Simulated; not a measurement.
# Pt2Si3, PBE with spin-orbit coupling: a self-consistent calculation at fixed positions

Program: an electronic-structure code (development build), plane waves with its own PAW datasets. The cell is a crystal's, with a point defect. It was generated, and needn't be a real material.

## Input

Lengths are in Å, energies in eV and positions fractional. Keys for the starting density, mixing and convergence are left out.

```yaml
crystal:
  lattice:
    - [5.96194, -0.093081, 0.036401]
    - [-0.086802, 5.581689, -0.114826]
    - [0.017117, -0.0579, 2.814149]
  atoms:
    - { symbol: Pt, position: [0.998424, 0.98674, 0.975279] }
    - { symbol: Pt, position: [0.504567, 0.498322, 0.519002] }
    - { symbol: Si, position: [0.625167, 0.180694, 0.997676] }
    - { symbol: Si, position: [0.388238, 0.840152, 0.997866] }
    - { symbol: Si, position: [0.878269, 0.663221, 0.496424] }
kpoints:
  mp_grid: { grid: [3, 3, 6], shift: [0.0, 0.5, 0.0] }
magnetization:
  noncollinear: true
  spin_orbit: true
scf:
  occupations: { method: methfessel_paxton, width: 0.0181 }
hamiltonian:
  pseudopotentials: { kind: paw_fr }
  xc: pbe
basis:
  ecutwfc: 420
```

## Result

- Free energy: -27023.1852 eV per cell, -5404.6370 eV per atom (its zero depends on the PAW datasets)
- Energy extrapolated to zero smearing: -27023.1852 eV per cell
- Valence electrons: 48
- k-points at the start of the run: 28
- Spin: spinor wavefunctions, with every site's spin moment under 0.01 μB

Electrons near each atom are the smooth valence density's integral over a sphere (radii in Å: Pt 1.40, Si 1.40). The spheres may overlap, only waves up to 11 Å⁻¹ are summed, and the values aren't ionic charges.

| Atom | Electrons |
|---|---|
| Pt 1 | 17.14 |
| Pt 2 | 17.30 |
| Si 3 | 3.67 |
| Si 4 | 3.55 |
| Si 5 | 3.48 |

Long-wave Fourier components of the smooth valence density, as its integral over the cell times exp(-iG·r), in electrons:

| h k l | d, Å | Re | Im |
|---|---|---|---|
| 1 0 0 | 5.960 | -2.15 | 2.75 |
| 0 1 0 | 5.576 | 1.21 | 3.26 |
| 1 -1 0 | 4.136 | 23.7 | -3.57 |
| 1 1 0 | 4.011 | 25.8 | 1.41 |
| 2 0 0 | 2.980 | 21.7 | 0.55 |
| 0 0 1 | 2.812 | 0.89 | 2.83 |
| 0 2 0 | 2.788 | 18.8 | 1.40 |
| 2 -1 0 | 2.662 | 1.79 | -0.27 |
| 2 1 0 | 2.595 | -1.51 | 1.48 |
| 1 -2 0 | 2.556 | -0.92 | -0.92 |
| 1 0 1 | 2.554 | 16.7 | -0.24 |
| 0 1 -1 | 2.553 | 19.0 | 0.06 |
| 1 0 -1 | 2.532 | 16.7 | -0.85 |
| 1 2 0 | 2.496 | 0.88 | 1.25 |

This state isn't known to be the ground state.
